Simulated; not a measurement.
# WAu2Si2, HSE06: a self-consistent calculation at fixed positions

Program: an electronic-structure code (development build), plane waves with its own PAW datasets. The cell is a known structure type with other elements put in, at an estimated volume. It was generated, and needn't be a real material.

## Input

Lengths are in Å, energies in eV and positions fractional. Keys for the starting density, mixing and convergence are left out.

```yaml
crystal:
  lattice:
    - [0.0, 4.209644, 0.0]
    - [4.209644, 0.0, 0.0]
    - [2.104822, 2.104822, -4.86057]
  atoms:
    - { symbol: W, position: [0.0, 0.0, 0.0] }
    - { symbol: Au, position: [0.75, 0.25, 0.5] }
    - { symbol: Au, position: [0.25, 0.75, 0.5] }
    - { symbol: Si, position: [0.379, 0.379, 0.242] }
    - { symbol: Si, position: [0.621, 0.621, 0.758] }
kpoints:
  mp_grid: { grid: [3, 3, 3], shift: [0, 0, 0] }
magnetization:
  spin_polarized: false
scf:
  occupations: { method: fermi_dirac }
hamiltonian:
  pseudopotentials: { kind: paw }
  xc: hse06
basis:
  ecutwfc: 420
```

## Result

The hybrid ran on the mesh above. Its free energy and density were then corrected to a 5×5×4 mesh, by adding the change that a PBE run showed between the two meshes.

- Free energy: -37958.0204 eV per cell, -7591.6041 eV per atom (its zero depends on the PAW datasets)
- Valence electrons: 60
- k-points at the start of the run: 6
- Spin: not polarised

Electrons near each atom are the smooth valence density's integral over a sphere (radii in Å: W 1.40, Au 1.40, Si 1.40). The spheres may overlap, only waves up to 11 Å⁻¹ are summed, and the values aren't ionic charges.

| Atom | Electrons |
|---|---|
| W 1 | 11.89 |
| Au 2 | 18.19 |
| Au 3 | 18.19 |
| Si 4 | 3.70 |
| Si 5 | 3.70 |

Long-wave Fourier components of the smooth valence density, as its integral over the cell times exp(-iG·r), in electrons:

| h k l | d, Å | Re | Im |
|---|---|---|---|
| 0 0 1 | 4.861 | -20.2 | 0.00 |
| 0 1 0 | 3.863 | 6.56 | 0.00 |
| 0 1 1 | 3.863 | 6.56 | 0.00 |
| 1 0 0 | 3.863 | 6.56 | 0.00 |
| 1 0 1 | 3.863 | 6.56 | 0.00 |
| 1 1 1 | 2.977 | -14.1 | 0.00 |
| 1 -1 0 | 2.977 | -14.1 | 0.00 |
| 0 1 2 | 2.568 | 6.58 | 0.00 |
| 0 1 -1 | 2.568 | 6.58 | 0.00 |
| 1 0 2 | 2.568 | 6.58 | 0.00 |
| 1 0 -1 | 2.568 | 6.58 | 0.00 |
| 1 1 0 | 2.538 | 25.6 | 0.00 |
| 1 1 2 | 2.538 | 25.6 | 0.00 |
| 1 -1 1 | 2.538 | 25.6 | 0.00 |

This state isn't known to be the ground state.
